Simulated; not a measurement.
# Re2Pb2Cl2O8, PBE: a self-consistent calculation at fixed positions

Program: an electronic-structure code (development build), plane waves with its own PAW datasets. The cell is strained, with displaced atoms. It was generated, and needn't be a real material.

## Input

Lengths are in Å, energies in eV and positions fractional. Keys for the starting density, mixing and convergence are left out.

```yaml
crystal:
  lattice:
    - [5.792003, 0.00033, 0.011285]
    - [0.000548, 9.587321, 0.008605]
    - [0.008872, 0.004071, 4.552167]
  atoms:
    - { symbol: Re, position: [0.002853, 0.128028, 0.24491] }
    - { symbol: Re, position: [0.500304, 0.874175, 0.74455] }
    - { symbol: Pb, position: [0.505616, 0.340545, 0.717005] }
    - { symbol: Pb, position: [0.020726, 0.682768, 0.200169] }
    - { symbol: Cl, position: [0.488851, 0.52583, 0.152473] }
    - { symbol: Cl, position: [0.010686, 0.465411, 0.66646] }
    - { symbol: O, position: [0.99951, 0.949719, 0.140859] }
    - { symbol: O, position: [0.511993, 0.042295, 0.644417] }
    - { symbol: O, position: [0.243948, 0.224758, 0.11537] }
    - { symbol: O, position: [0.253077, 0.785295, 0.65543] }
    - { symbol: O, position: [0.742352, 0.224534, 0.135815] }
    - { symbol: O, position: [0.749543, 0.765901, 0.633677] }
    - { symbol: O, position: [0.006362, 0.134165, 0.647182] }
    - { symbol: O, position: [0.506681, 0.866506, 0.137128] }
kpoints:
  mp_grid: { grid: [3, 2, 4], shift: [0.0, 0.0, 0.0] }
magnetization:
  spin_polarized: false
scf:
  occupations: { method: fermi_dirac }
  lower_state_search: "off"
hamiltonian:
  pseudopotentials: { kind: paw }
  xc: pbe
basis:
  ecutwfc: 420
```

## Result

- Free energy: -52248.2658 eV per cell, -3732.0190 eV per atom (its zero depends on the PAW datasets)
- Energy extrapolated to zero smearing: -52248.2658 eV per cell
- Valence electrons: 120
- k-points at the start of the run: 14
- Spin: not polarised

Electrons near each atom are the smooth valence density's integral over a sphere (radii in Å: Re 1.40, Pb 1.40, Cl 1.28, O 0.95). The spheres may overlap, only waves up to 11 Å⁻¹ are summed, and the values aren't ionic charges.

| Atom | Electrons |
|---|---|
| Re 1 | 14.82 |
| Re 2 | 15.43 |
| Pb 3 | 11.71 |
| Pb 4 | 11.66 |
| Cl 5 | 6.20 |
| Cl 6 | 6.17 |
| O 7 | 5.69 |
| O 8 | 5.80 |
| O 9 | 5.68 |
| O 10 | 5.77 |
| O 11 | 5.62 |
| O 12 | 5.63 |
| O 13 | 5.61 |
| O 14 | 5.66 |

Long-wave Fourier components of the smooth valence density, as its integral over the cell times exp(-iG·r), in electrons:

| h k l | d, Å | Re | Im |
|---|---|---|---|
| 0 1 0 | 9.587 | 17.0 | 0.63 |
| 1 0 0 | 5.792 | -0.24 | -1.56 |
| 1 1 0 | 4.958 | 2.21 | -4.20 |
| 1 -1 0 | 4.957 | 0.18 | 5.73 |
| 0 2 0 | 4.794 | -14.3 | 2.72 |
| 0 0 1 | 4.552 | 2.67 | 1.69 |
| 0 1 1 | 4.115 | -4.14 | -2.88 |
| 0 1 -1 | 4.109 | 3.85 | -0.91 |
| 1 2 0 | 3.693 | -3.03 | -34.7 |
| 1 -2 0 | 3.693 | -2.30 | 34.6 |
| 1 0 1 | 3.586 | -0.34 | -29.3 |
| 1 0 -1 | 3.572 | 1.00 | 26.4 |
| 1 1 1 | 3.360 | 6.67 | -13.1 |
| 1 -1 1 | 3.357 | 4.10 | -13.6 |

This state isn't known to be the ground state.
